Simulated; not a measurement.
# TlAlF4, a composed functional: a self-consistent calculation at fixed positions

Program: an electronic-structure code (development build), plane waves with its own PAW datasets. The cell is strained, with displaced atoms. It was generated, and needn't be a real material.

## Input

Lengths are in Å, energies in eV and positions fractional. Keys for the starting density, mixing and convergence are left out.

```yaml
crystal:
  lattice:
    - [3.676317, -0.00889, 0.023674]
    - [-0.00889, 3.712335, -0.005141]
    - [0.041608, -0.009035, 6.458398]
  atoms:
    - { symbol: Tl, position: [0.424404, 0.52751, 0.48637] }
    - { symbol: Al, position: [0.956276, 0.035384, 0.996718] }
    - { symbol: F, position: [0.446677, 0.015954, 0.011572] }
    - { symbol: F, position: [0.012386, 0.495323, 0.0002] }
    - { symbol: F, position: [0.994848, 0.009973, 0.270272] }
    - { symbol: F, position: [0.00626, 0.012344, 0.74918] }
kpoints:
  mp_grid: { grid: [5, 5, 3], shift: [0.5, 0.5, 0.0] }
magnetization:
  spin_polarized: false
scf:
  occupations: { method: methfessel_paxton, width: 0.2179 }
  lower_state_search: "off"
hamiltonian:
  pseudopotentials: { kind: paw }
  xc: { exchange: r2scan, correlation: pbe }
basis:
  ecutwfc: 500
```

## Result

- Free energy: -15243.3821 eV per cell, -2540.5637 eV per atom (its zero depends on the PAW datasets)
- Energy extrapolated to zero smearing: -15243.3821 eV per cell
- Valence electrons: 44
- k-points at the start of the run: 38
- Spin: not polarised

Electrons near each atom are the smooth valence density's integral over a sphere (radii in Å: Tl 1.40, Al 1.40, F 0.96). The spheres may overlap, only waves up to 11 Å⁻¹ are summed, and the values aren't ionic charges.

| Atom | Electrons |
|---|---|
| Tl 1 | 11.07 |
| Al 2 | 5.31 |
| F 3 | 6.86 |
| F 4 | 6.86 |
| F 5 | 6.80 |
| F 6 | 6.86 |

Long-wave Fourier components of the smooth valence density, as its integral over the cell times exp(-iG·r), in electrons:

| h k l | d, Å | Re | Im |
|---|---|---|---|
| 0 0 1 | 6.458 | 3.54 | -1.33 |
| 0 1 0 | 3.712 | 4.64 | -0.41 |
| 1 0 0 | 3.676 | 5.79 | -6.07 |
| 0 0 2 | 3.229 | 7.90 | 1.85 |
| 0 1 -1 | 3.222 | 6.81 | -2.38 |
| 0 1 1 | 3.215 | 7.11 | -1.82 |
| 1 0 1 | 3.213 | 6.60 | 2.13 |
| 1 0 -1 | 3.177 | 6.54 | 0.07 |
| 1 -1 0 | 2.618 | 5.42 | 2.77 |
| 1 1 0 | 2.606 | 5.96 | 0.03 |
| 1 0 2 | 2.442 | -13.9 | -3.31 |
| 0 1 -2 | 2.440 | -14.7 | 1.29 |
| 1 -1 1 | 2.436 | -13.7 | -4.72 |
| 0 1 2 | 2.433 | -15.0 | 0.52 |

This state isn't known to be the ground state.
